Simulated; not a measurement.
# N2Sm2, PBE with spin-orbit coupling: a self-consistent calculation at fixed positions

Program: an electronic-structure code (development build), plane waves with its own PAW datasets. The cell matches entry 1537955 of the Crystallography Open Database, at 0.983 times its volume per atom.

## Input

Lengths are in Å, energies in eV and positions fractional. Keys for the starting density, mixing and convergence are left out.

```yaml
crystal:
  lattice:
    - [2.49961144, 4.99922289, 2.49961144]
    - [2.49961144, 0.0, 2.49961144]
    - [-2.49961144, 0.0, 2.49961144]
  atoms:
    - { symbol: "N", position: [0.0, 0.0, 0.0] }
    - { symbol: "N", position: [0.5, 0.0, 0.5] }
    - { symbol: Sm, position: [0.0, 0.5, 0.5], spin: 5, spin_axis: [-0.70711, 0.0, 0.70711] }
    - { symbol: Sm, position: [0.5, 0.5, 0.0], spin: 5, spin_axis: [-0.70711, 0.0, 0.70711] }
kpoints:
  mp_grid: { grid: [4, 6, 5], shift: [0.5, 0.0, 0.0] }
magnetization:
  noncollinear: true
  spin_orbit: true
scf:
  occupations: { method: fermi_dirac }
hamiltonian:
  pseudopotentials: { kind: paw_fr }
  xc: pbe
basis:
  ecutwfc: 420
```

## Result

- Free energy: -17278.8385 eV per cell, -4319.7096 eV per atom (its zero depends on the PAW datasets)
- Energy extrapolated to zero smearing: -17278.6404 eV per cell
- Valence electrons: 42
- k-points at the start of the run: 36
- Spin: spinor wavefunctions
- Total spin moment of the cell: about (-7.0, 0.0, 7.0) μB

Electrons near each atom are the smooth valence density's integral over a sphere (radii in Å: N 1.02, Sm 1.40). The spheres may overlap, only waves up to 11 Å⁻¹ are summed, and the values aren't ionic charges. The spin moments are the program's own, under a smooth weight round each atom that overlaps its neighbours', so an atom can show some of a neighbour's spin and they needn't add up to the total.

| Atom | Electrons | Spin moment (x, y, z), μB |
|---|---|---|
| N 1 | 4.78 | 0.13, 0.00, -0.13 |
| N 2 | 4.78 | 0.13, 0.00, -0.13 |
| Sm 3 | 13.82 | -3.43, 0.00, 3.43 |
| Sm 4 | 13.82 | -3.43, 0.00, 3.43 |

Long-wave Fourier components of the smooth valence density, as its integral over the cell times exp(-iG·r), in electrons:

| h k l | d, Å | Re | Im |
|---|---|---|---|
| 0 1 0 | 2.886 | -9.96 | 0.00 |
| 1 0 1 | 2.886 | -9.96 | 0.00 |
| 1 0 -1 | 2.886 | -9.96 | 0.00 |
| 2 1 0 | 2.886 | -9.96 | 0.00 |
| 2 0 0 | 2.500 | 20.1 | 0.00 |
| 1 1 1 | 2.500 | 20.0 | 0.00 |
| 1 1 -1 | 2.500 | 20.0 | 0.00 |
| 1 -1 1 | 1.768 | 11.0 | 0.00 |
| 1 -1 -1 | 1.768 | 11.0 | 0.00 |
| 3 1 1 | 1.768 | 11.0 | 0.00 |
| 3 1 -1 | 1.768 | 11.0 | 0.00 |
| 0 0 2 | 1.768 | 11.0 | 0.00 |
| 2 2 0 | 1.768 | 11.0 | 0.00 |
| 2 -1 0 | 1.507 | -3.32 | 0.00 |

This state isn't known to be the ground state. An open f shell has many self-consistent states, and a run often ends in a higher one.
